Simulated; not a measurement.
# Ge2Fe2O6, r2SCAN: a self-consistent calculation at fixed positions

Program: an electronic-structure code (development build), plane waves with its own PAW datasets. The cell is a known structure type with other elements put in, at an estimated volume. It was generated, and needn't be a real material.

## Input

Lengths are in Å, energies in eV and positions fractional. Keys for the starting density, mixing and convergence are left out.

```yaml
crystal:
  lattice:
    - [5.217492, 0.0, 0.0]
    - [-2.608746, 4.518482, 0.0]
    - [-2.608746, 1.506158, 4.3185]
  atoms:
    - { symbol: Ge, position: [0.0, 0.0, 0.0] }
    - { symbol: Ge, position: [0.5, 0.5, 0.5] }
    - { symbol: Fe, position: [0.2205, 0.7795, 0.6615] }
    - { symbol: Fe, position: [0.7205, 0.2795, 0.1615] }
    - { symbol: O, position: [0.3974, 0.067, 0.8548] }
    - { symbol: O, position: [0.933, 0.4756, 0.8548] }
    - { symbol: O, position: [0.5244, 0.6026, 0.8548] }
    - { symbol: O, position: [0.433, 0.1026, 0.3548] }
    - { symbol: O, position: [0.0244, 0.567, 0.3548] }
    - { symbol: O, position: [0.8974, 0.9756, 0.3548] }
kpoints:
  mp_grid: { grid: [4, 4, 4], shift: [0.0, 0.0, 0.0] }
magnetization:
  spin_polarized: false
scf:
  occupations: { method: fermi_dirac }
  lower_state_search: "off"
hamiltonian:
  pseudopotentials: { kind: paw }
  xc: r2scan
basis:
  ecutwfc: 500
```

## Result

- Free energy: -20983.6464 eV per cell, -2098.3646 eV per atom (its zero depends on the PAW datasets)
- Energy extrapolated to zero smearing: -20983.5411 eV per cell
- Valence electrons: 96
- k-points at the start of the run: 13
- Spin: not polarised

Electrons near each atom are the smooth valence density's integral over a sphere (radii in Å: Ge 1.40, Fe 1.40, O 0.95). The spheres may overlap, only waves up to 11 Å⁻¹ are summed, and the values aren't ionic charges.

| Atom | Electrons |
|---|---|
| Ge 1 | 12.75 |
| Ge 2 | 12.75 |
| Fe 3 | 17.14 |
| Fe 4 | 17.14 |
| O 5 | 5.71 |
| O 6 | 5.71 |
| O 7 | 5.71 |
| O 8 | 5.71 |
| O 9 | 5.71 |
| O 10 | 5.71 |

Long-wave Fourier components of the smooth valence density, as the integral over the cell of the density times exp(-iG·r), in electrons:

| h k l | d, Å | Re | Im |
|---|---|---|---|
| 0 1 1 | 3.706 | -7.80 | -15.6 |
| 1 0 -1 | 3.706 | -7.80 | 15.6 |
| 1 -1 0 | 3.706 | -7.80 | -15.6 |
| 0 1 -1 | 2.632 | 29.0 | -8.36 |
| 1 0 1 | 2.632 | 29.0 | 8.36 |
| 1 -1 -2 | 2.632 | 29.0 | -8.36 |
| 1 1 0 | 2.609 | 29.4 | 0.00 |
| 1 -2 -1 | 2.609 | 29.4 | 0.00 |
| 2 -1 -1 | 2.609 | 29.4 | 0.00 |
| 1 1 -1 | 2.233 | -8.17 | -6.26 |
| 1 -2 -2 | 2.233 | -8.17 | -6.26 |
| 1 1 1 | 2.233 | 8.17 | -6.26 |
| 1 -2 0 | 2.233 | 8.17 | -6.26 |
| 2 -1 0 | 2.233 | -8.17 | 6.26 |

This state isn't known to be the ground state. Spin polarisation was switched off, and a magnetic state may lie much lower.
